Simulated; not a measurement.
# BaTiSi2O6, a composed functional: a self-consistent calculation at fixed positions

Program: an electronic-structure code (development build), plane waves with its own PAW datasets. The cell is a known structure type with other elements put in, at an estimated volume. It was generated, and needn't be a real material.

## Input

Lengths are in Å, energies in eV and positions fractional. Keys for the starting density, mixing and convergence are left out.

```yaml
crystal:
  lattice:
    - [2.653322, 4.595687, 0.0]
    - [-2.653322, 4.595687, 0.0]
    - [-2.653322, 1.531892, 5.772746]
  atoms:
    - { symbol: Ba, position: [0.0, 0.0, 0.0] }
    - { symbol: Ti, position: [0.5, 0.0, 0.5] }
    - { symbol: Si, position: [0.7658, 0.4684, 0.2974] }
    - { symbol: Si, position: [0.2342, 0.5316, 0.7026] }
    - { symbol: O, position: [0.0767, 0.2869, 0.2905] }
    - { symbol: O, position: [0.6364, 0.7862, 0.2905] }
    - { symbol: O, position: [0.5774, 0.3459, 0.2905] }
    - { symbol: O, position: [0.9233, 0.7131, 0.7095] }
    - { symbol: O, position: [0.3636, 0.2138, 0.7095] }
    - { symbol: O, position: [0.4226, 0.6541, 0.7095] }
kpoints:
  mp_grid: { grid: [4, 5, 3], shift: [0.5, 0.0, 0.5] }
magnetization:
  spin_polarized: false
scf:
  occupations: { method: fermi_dirac }
  lower_state_search: "off"
hamiltonian:
  pseudopotentials: { kind: paw }
  xc: { exchange: r2scan, correlation: pbe }
basis:
  ecutwfc: 500
```

## Result

- Free energy: -13165.1257 eV per cell, -1316.5126 eV per atom (its zero depends on the PAW datasets)
- Energy extrapolated to zero smearing: -13164.9811 eV per cell
- Valence electrons: 66
- k-points at the start of the run: 30
- Spin: not polarised

Electrons near each atom are the smooth valence density's integral over a sphere (radii in Å: Ba 1.40, Ti 1.40, Si 1.40, O 0.95). The spheres may overlap, only waves up to 11 Å⁻¹ are summed, and the values aren't ionic charges.

| Atom | Electrons |
|---|---|
| Ba 1 | 7.31 |
| Ti 2 | 11.40 |
| Si 3 | 9.00 |
| Si 4 | 9.00 |
| O 5 | 6.02 |
| O 6 | 6.02 |
| O 7 | 6.02 |
| O 8 | 6.02 |
| O 9 | 6.02 |
| O 10 | 6.02 |

Long-wave Fourier components of the smooth valence density, as its integral over the cell times exp(-iG·r), in electrons:

| h k l | d, Å | Re | Im |
|---|---|---|---|
| 0 0 1 | 5.773 | -13.2 | 0.00 |
| 0 1 1 | 4.442 | -10.0 | 0.00 |
| 1 1 0 | 4.442 | -10.0 | 0.00 |
| 1 0 0 | 4.442 | -10.0 | 0.00 |
| 0 1 0 | 4.059 | 4.49 | 0.00 |
| 1 0 -1 | 4.059 | 4.49 | 0.00 |
| 1 1 1 | 4.059 | 4.49 | 0.00 |
| 0 1 2 | 3.151 | 21.7 | 0.00 |
| 1 1 -1 | 3.151 | 21.7 | 0.00 |
| 1 0 1 | 3.151 | 21.7 | 0.00 |
| 0 0 2 | 2.886 | -14.9 | 0.00 |
| 1 0 -2 | 2.766 | 5.06 | 0.00 |
| 1 1 2 | 2.766 | 5.06 | 0.00 |
| 0 1 -1 | 2.766 | 5.07 | 0.00 |

This state isn't known to be the ground state.
